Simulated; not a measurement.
# MnPtF6, PBEsol +U: a self-consistent calculation at fixed positions

Program: an electronic-structure code (development build), plane waves with its own PAW datasets. The cell is a known structure type with other elements put in, at an estimated volume. It was generated, and needn't be a real material.

## Input

Lengths are in Å, energies in eV and positions fractional. Keys for the starting density, mixing and convergence are left out.

```yaml
crystal:
  lattice:
    - [5.092275, 0.0, 0.0]
    - [-2.546137, 4.410043, 0.0]
    - [0.0, -2.940025, 4.823409]
  atoms:
    - { symbol: Mn, position: [0.0, 0.0, 0.0] }
    - { symbol: Pt, position: [0.5, 0.0, 0.5] }
    - { symbol: F, position: [0.2743, 0.1651, 0.7361] }
    - { symbol: F, position: [0.571, 0.8453, 0.7361] }
    - { symbol: F, position: [0.8908, 0.4618, 0.7361] }
    - { symbol: F, position: [0.7257, 0.8349, 0.2639] }
    - { symbol: F, position: [0.429, 0.1547, 0.2639] }
    - { symbol: F, position: [0.1092, 0.5382, 0.2639] }
kpoints:
  mp_grid: { grid: [4, 5, 4], shift: [0.5, 0.5, 0.0] }
magnetization:
  spin_polarized: true
scf:
  occupations: { method: fermi_dirac }
hamiltonian:
  pseudopotentials: { kind: paw }
  xc: pbesol
  hubbard:
    projectors: all-electron-ortho-atomic
    sites:
      - { species: Mn, l: d, u_eff: 5.52 }
      - { species: F, l: p, u_eff: 0.0 }
    v: [{ species: [Mn, F], l: [d, p], v: 0.74, r_cut: 2.639 }]
basis:
  ecutwfc: 420
```

## Result

- Free energy: -21051.5027 eV per cell, -2631.4378 eV per atom (its zero depends on the PAW datasets)
- Energy extrapolated to zero smearing: -21051.5026 eV per cell
- Valence electrons: 75
- k-points at the start of the run: 40
- Spin: collinear
- Total spin moment of the cell: about 5.0 μB

Electrons near each atom are the smooth valence density's integral over a sphere (radii in Å: Mn 1.40, Pt 1.40, F 0.96). The spheres may overlap, only waves up to 11 Å⁻¹ are summed, and the values aren't ionic charges. The spin moments are the program's own, from other spheres that don't overlap.

| Atom | Electrons | Spin moment, μB |
|---|---|---|
| Mn 1 | 13.73 | 4.33 |
| Pt 2 | 17.62 | 0.03 |
| F 3 | 6.70 | 0.01 |
| F 4 | 6.70 | 0.01 |
| F 5 | 6.70 | 0.01 |
| F 6 | 6.70 | 0.01 |
| F 7 | 6.70 | 0.01 |
| F 8 | 6.70 | 0.01 |

Long-wave Fourier components of the smooth valence density, as its integral over the cell times exp(-iG·r), in electrons:

| h k l | d, Å | Re | Im |
|---|---|---|---|
| 0 0 1 | 4.823 | -5.13 | 0.00 |
| 1 -1 0 | 4.218 | -4.90 | 0.00 |
| 0 1 -1 | 4.218 | -4.90 | 0.00 |
| 1 0 0 | 4.218 | -4.90 | 0.00 |
| 0 1 0 | 3.766 | 25.0 | 0.00 |
| 1 -1 1 | 3.766 | 25.0 | 0.00 |
| 1 0 -1 | 3.766 | 25.0 | 0.00 |
| 0 1 -2 | 2.797 | 19.2 | 0.00 |
| 1 0 1 | 2.797 | 19.2 | 0.00 |
| 1 -1 -1 | 2.797 | 19.2 | 0.00 |
| 1 -2 1 | 2.546 | 4.00 | 0.00 |
| 2 -1 0 | 2.546 | 4.00 | 0.00 |
| 1 1 -1 | 2.546 | 4.00 | 0.00 |
| 0 1 1 | 2.420 | 3.01 | 0.00 |

This state isn't known to be the ground state.
